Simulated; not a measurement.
# Cu4Sc4O8, PBE: a self-consistent calculation at fixed positions

Program: an electronic-structure code (development build), plane waves with its own PAW datasets. The cell is a slab in vacuum. It was generated, and needn't be a real material.

## Input

Lengths are in Å, energies in eV and positions fractional. Keys for the starting density, mixing and convergence are left out.

```yaml
crystal:
  lattice:
    - [3.196162, 0.0, 0.0]
    - [1.598973, 11.611709, 0.0]
    - [0.0, 0.0, 22.58319017]
  atoms:
    - { symbol: Cu, position: [0.650069, 0.793184, 0.46874158] }
    - { symbol: Cu, position: [0.148075, 0.84947, 0.58673757] }
    - { symbol: Cu, position: [0.893033, 0.27463, 0.45266974] }
    - { symbol: Cu, position: [0.398267, 0.331096, 0.5695952] }
    - { symbol: Sc, position: [0.084011, 0.004496, 0.39278531] }
    - { symbol: Sc, position: [0.529969, 0.055019, 0.5166349] }
    - { symbol: Sc, position: [0.302313, 0.517179, 0.45317363] }
    - { symbol: Sc, position: [0.776009, 0.594152, 0.57707522] }
    - { symbol: O, position: [0.546637, 0.947611, 0.44815985] }
    - { symbol: O, position: [0.064745, 0.006364, 0.56955097] }
    - { symbol: O, position: [0.863412, 0.428515, 0.42789313] }
    - { symbol: O, position: [0.292934, 0.486196, 0.544708] }
    - { symbol: O, position: [0.745182, 0.641226, 0.48556058] }
    - { symbol: O, position: [0.225209, 0.692906, 0.60721469] }
    - { symbol: O, position: [0.007189, 0.127792, 0.46693822] }
    - { symbol: O, position: [0.479834, 0.179382, 0.58536398] }
kpoints:
  mp_grid: { grid: [6, 2, 1], shift: [0.5, 0.0, 0.0] }
magnetization:
  spin_polarized: false
scf:
  occupations: { method: fermi_dirac }
hamiltonian:
  pseudopotentials: { kind: paw }
  xc: pbe
basis:
  ecutwfc: 420
```

## Result

- Free energy: -39591.7149 eV per cell, -2474.4822 eV per atom (its zero depends on the PAW datasets)
- Energy extrapolated to zero smearing: -39591.5901 eV per cell
- Valence electrons: 168
- k-points at the start of the run: 6
- Spin: not polarised

Electrons near each atom are the smooth valence density's integral over a sphere (radii in Å: Cu 1.40, Sc 1.40, O 0.95). The spheres may overlap, only waves up to 11 Å⁻¹ are summed, and the values aren't ionic charges.

| Atom | Electrons |
|---|---|
| Cu 1 | 18.98 |
| Cu 2 | 18.77 |
| Cu 3 | 19.12 |
| Cu 4 | 18.90 |
| Sc 5 | 9.60 |
| Sc 6 | 10.20 |
| Sc 7 | 10.00 |
| Sc 8 | 9.83 |
| O 9 | 5.77 |
| O 10 | 5.64 |
| O 11 | 5.74 |
| O 12 | 5.73 |
| O 13 | 5.71 |
| O 14 | 5.68 |
| O 15 | 5.78 |
| O 16 | 5.49 |

Long-wave Fourier components of the smooth valence density, as its integral over the cell times exp(-iG·r), in electrons:

| h k l | d, Å | Re | Im |
|---|---|---|---|
| 0 0 1 | 22.583 | -153 | 9.64 |
| 0 1 0 | 11.612 | 6.39 | 0.50 |
| 0 0 2 | 11.292 | 112 | -15.2 |
| 0 1 1 | 10.327 | -11.1 | -3.19 |
| 0 1 -1 | 10.327 | 1.79 | 4.17 |
| 0 1 2 | 8.095 | 10.4 | 2.35 |
| 0 1 -2 | 8.095 | -9.18 | -7.75 |
| 0 0 3 | 7.528 | -59.6 | 13.4 |
| 0 1 3 | 6.316 | -5.26 | 0.80 |
| 0 1 -3 | 6.316 | 11.5 | 7.74 |
| 0 2 0 | 5.806 | -8.18 | 18.2 |
| 0 0 4 | 5.646 | 8.82 | -3.49 |
| 0 2 1 | 5.623 | 6.33 | -24.4 |
| 0 2 -1 | 5.623 | 10.1 | -7.98 |

This state isn't known to be the ground state.
